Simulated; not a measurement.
# N2La2, BLYP: a self-consistent calculation at fixed positions

Program: an electronic-structure code (development build), plane waves with its own PAW datasets. The cell is strained, with displaced atoms. It was generated, and needn't be a real material.

## Input

Lengths are in Å, energies in eV and positions fractional. Keys for the starting density, mixing and convergence are left out.

```yaml
crystal:
  lattice:
    - [-2.591666, 0.027866, 2.752678]
    - [2.533292, 0.07457, 2.694304]
    - [0.046704, 5.265154, 0.102435]
  atoms:
    - { symbol: "N", position: [0.975861, 0.976816, 0.504451] }
    - { symbol: "N", position: [0.500975, 0.498155, 0.979394] }
    - { symbol: La, position: [0.980924, 0.046798, 0.985215] }
    - { symbol: La, position: [0.487331, 0.461936, 0.493369] }
kpoints:
  mp_grid: { grid: [5, 5, 4], shift: [0.0, 0.0, 0.5] }
magnetization:
  spin_polarized: false
scf:
  occupations: { method: fermi_dirac }
  lower_state_search: "off"
hamiltonian:
  pseudopotentials: { kind: paw }
  xc: blyp
basis:
  ecutwfc: 420
```

## Result

- Free energy: -13313.9031 eV per cell, -3328.4758 eV per atom (its zero depends on the PAW datasets)
- Energy extrapolated to zero smearing: -13313.8968 eV per cell
- Valence electrons: 32
- k-points at the start of the run: 50
- Spin: not polarised

Electrons near each atom are the smooth valence density's integral over a sphere (radii in Å: N 1.02, La 1.40). The spheres may overlap, only waves up to 11 Å⁻¹ are summed, and the values aren't ionic charges.

| Atom | Electrons |
|---|---|
| N 1 | 4.78 |
| N 2 | 4.80 |
| La 3 | 8.33 |
| La 4 | 8.30 |

Long-wave Fourier components of the smooth valence density, as its integral over the cell times exp(-iG·r), in electrons:

| h k l | d, Å | Re | Im |
|---|---|---|---|
| 0 0 1 | 5.262 | -0.06 | 1.14 |
| 1 0 0 | 3.773 | -0.07 | 0.90 |
| 0 1 0 | 3.689 | -0.12 | -2.33 |
| 1 0 1 | 3.086 | 1.14 | 0.52 |
| 0 1 1 | 3.078 | 1.00 | -0.62 |
| 1 0 -1 | 3.048 | 1.22 | 0.11 |
| 0 1 -1 | 2.966 | 0.65 | -0.93 |
| 1 1 0 | 2.721 | 13.1 | 1.47 |
| 0 0 2 | 2.631 | 12.5 | 1.49 |
| 1 -1 0 | 2.562 | 11.8 | 0.67 |
| 1 1 1 | 2.456 | 0.25 | -1.58 |
| 1 1 -1 | 2.380 | 0.13 | -2.55 |
| 1 -1 -1 | 2.320 | -0.10 | 0.72 |
| 1 -1 1 | 2.287 | -0.28 | 1.63 |

This state isn't known to be the ground state.
